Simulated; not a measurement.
# Cl4Pt3, PBE with spin-orbit coupling: a self-consistent calculation at fixed positions

Program: an electronic-structure code (development build), plane waves with its own PAW datasets. The cell is a known structure type with other elements put in, at an estimated volume. It was generated, and needn't be a real material.

## Input

Lengths are in Å, energies in eV and positions fractional. Keys for the starting density, mixing and convergence are left out.

```yaml
crystal:
  lattice:
    - [-3.901058, 3.901058, 3.901058]
    - [3.901058, -3.901058, 3.901058]
    - [3.901058, 3.901058, -3.901058]
  atoms:
    - { symbol: Cl, position: [0.5, 0.5, 0.5] }
    - { symbol: Cl, position: [0.0, 0.0, 0.5] }
    - { symbol: Cl, position: [0.5, 0.0, 0.0] }
    - { symbol: Cl, position: [0.0, 0.5, 0.0] }
    - { symbol: Pt, position: [0.0, 0.5, 0.5] }
    - { symbol: Pt, position: [0.5, 0.0, 0.5] }
    - { symbol: Pt, position: [0.5, 0.5, 0.0] }
kpoints:
  mp_grid: { grid: [3, 3, 3], shift: [0.0, 0.0, 0.0] }
magnetization:
  noncollinear: true
  spin_orbit: true
scf:
  occupations: { method: fermi_dirac }
hamiltonian:
  pseudopotentials: { kind: paw_fr }
  xc: pbe
basis:
  ecutwfc: 420
```

## Result

- Free energy: -41981.0557 eV per cell, -5997.2937 eV per atom (its zero depends on the PAW datasets)
- Energy extrapolated to zero smearing: -41980.7693 eV per cell
- Valence electrons: 82
- k-points at the start of the run: 4
- Spin: spinor wavefunctions, with every site's spin moment under 0.01 μB

Electrons near each atom are the smooth valence density's integral over a sphere (radii in Å: Cl 1.28, Pt 1.40). The spheres may overlap, only waves up to 11 Å⁻¹ are summed, and the values aren't ionic charges.

| Atom | Electrons |
|---|---|
| Cl 1 | 5.96 |
| Cl 2 | 5.96 |
| Cl 3 | 5.96 |
| Cl 4 | 5.96 |
| Pt 5 | 16.22 |
| Pt 6 | 16.22 |
| Pt 7 | 16.22 |

Long-wave Fourier components of the smooth valence density, as its integral over the cell times exp(-iG·r), in electrons:

| h k l | d, Å | Re | Im |
|---|---|---|---|
| 0 0 1 | 5.517 | -15.1 | 0.00 |
| 0 1 0 | 5.517 | -15.1 | 0.00 |
| 0 1 -1 | 5.517 | -15.1 | 0.00 |
| 1 0 0 | 5.517 | -15.1 | 0.00 |
| 1 0 -1 | 5.517 | -15.1 | 0.00 |
| 1 -1 0 | 5.517 | -15.1 | 0.00 |
| 1 1 -1 | 3.901 | 20.5 | 0.00 |
| 1 -1 1 | 3.901 | 20.5 | 0.00 |
| 1 -1 -1 | 3.901 | 20.5 | 0.00 |
| 0 1 1 | 3.185 | -11.3 | 0.00 |
| 0 1 -2 | 3.185 | -11.3 | 0.00 |
| 0 2 -1 | 3.185 | -11.3 | 0.00 |
| 1 0 1 | 3.185 | -11.3 | 0.00 |
| 1 0 -2 | 3.185 | -11.3 | 0.00 |

A later search on this cell and these settings reached a state 4.6 meV per atom lower, so the state above isn't the ground state.
